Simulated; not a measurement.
# PrSe2Rb, r2SCAN: a self-consistent calculation at fixed positions

Program: an electronic-structure code (development build), plane waves with its own PAW datasets. The cell is a known structure type with other elements put in, then strained and with its atoms displaced. It was generated, and needn't be a real material.

## Input

Lengths are in Å, energies in eV and positions fractional. Keys for the starting density, mixing and convergence are left out.

```yaml
crystal:
  lattice:
    - [4.333858, 0.012324, 0.081233]
    - [-2.156256, 3.881549, -0.114943]
    - [-2.016487, 1.134556, 7.83466]
  atoms:
    - { symbol: Pr, position: [0.445522, 0.500978, 0.535713] }
    - { symbol: Se, position: [0.246352, 0.706284, 0.732135] }
    - { symbol: Se, position: [0.74239, 0.296684, 0.305811] }
    - { symbol: Rb, position: [0.993707, 0.987365, 0.007277] }
kpoints:
  mp_grid: { grid: [5, 5, 3], shift: [0.0, 0.0, 0.0] }
magnetization:
  spin_polarized: false
scf:
  occupations: { method: gaussian, width: 0.0399 }
  lower_state_search: standard
hamiltonian:
  pseudopotentials: { kind: paw }
  xc: r2scan
basis:
  ecutwfc: 500
```

## Result

- Free energy: -21188.3010 eV per cell, -5297.0752 eV per atom (its zero depends on the PAW datasets)
- Energy extrapolated to zero smearing: -21188.2965 eV per cell
- Valence electrons: 54
- k-points at the start of the run: 38
- Spin: not polarised

Electrons near each atom are the smooth valence density's integral over a sphere (radii in Å: Pr 1.40, Se 1.40, Rb 1.40). The spheres may overlap, only waves up to 11 Å⁻¹ are summed, and the values aren't ionic charges.

| Atom | Electrons |
|---|---|
| Pr 1 | 10.42 |
| Se 2 | 15.26 |
| Se 3 | 15.06 |
| Rb 4 | 7.48 |

Long-wave Fourier components of the smooth valence density, as its integral over the cell times exp(-iG·r), in electrons:

| h k l | d, Å | Re | Im |
|---|---|---|---|
| 0 0 1 | 7.891 | -10.0 | 2.88 |
| 0 0 2 | 3.946 | -9.86 | 1.58 |
| 0 1 0 | 3.858 | -9.14 | 0.55 |
| 1 0 0 | 3.755 | -1.82 | -2.27 |
| 1 -1 -1 | 3.696 | 11.7 | -1.81 |
| 0 1 1 | 3.650 | -9.14 | 1.28 |
| 1 -1 0 | 3.649 | -11.7 | 1.22 |
| 1 0 -1 | 3.599 | -12.4 | 0.57 |
| 0 1 -1 | 3.308 | 34.1 | 4.56 |
| 1 0 1 | 3.215 | 33.0 | -1.21 |
| 1 -1 -2 | 3.110 | 23.9 | 8.86 |
| 1 -1 1 | 3.028 | -2.87 | -1.02 |
| 0 1 2 | 2.948 | 13.4 | -1.25 |
| 1 0 -2 | 2.941 | 9.76 | -0.70 |

This state isn't known to be the ground state.
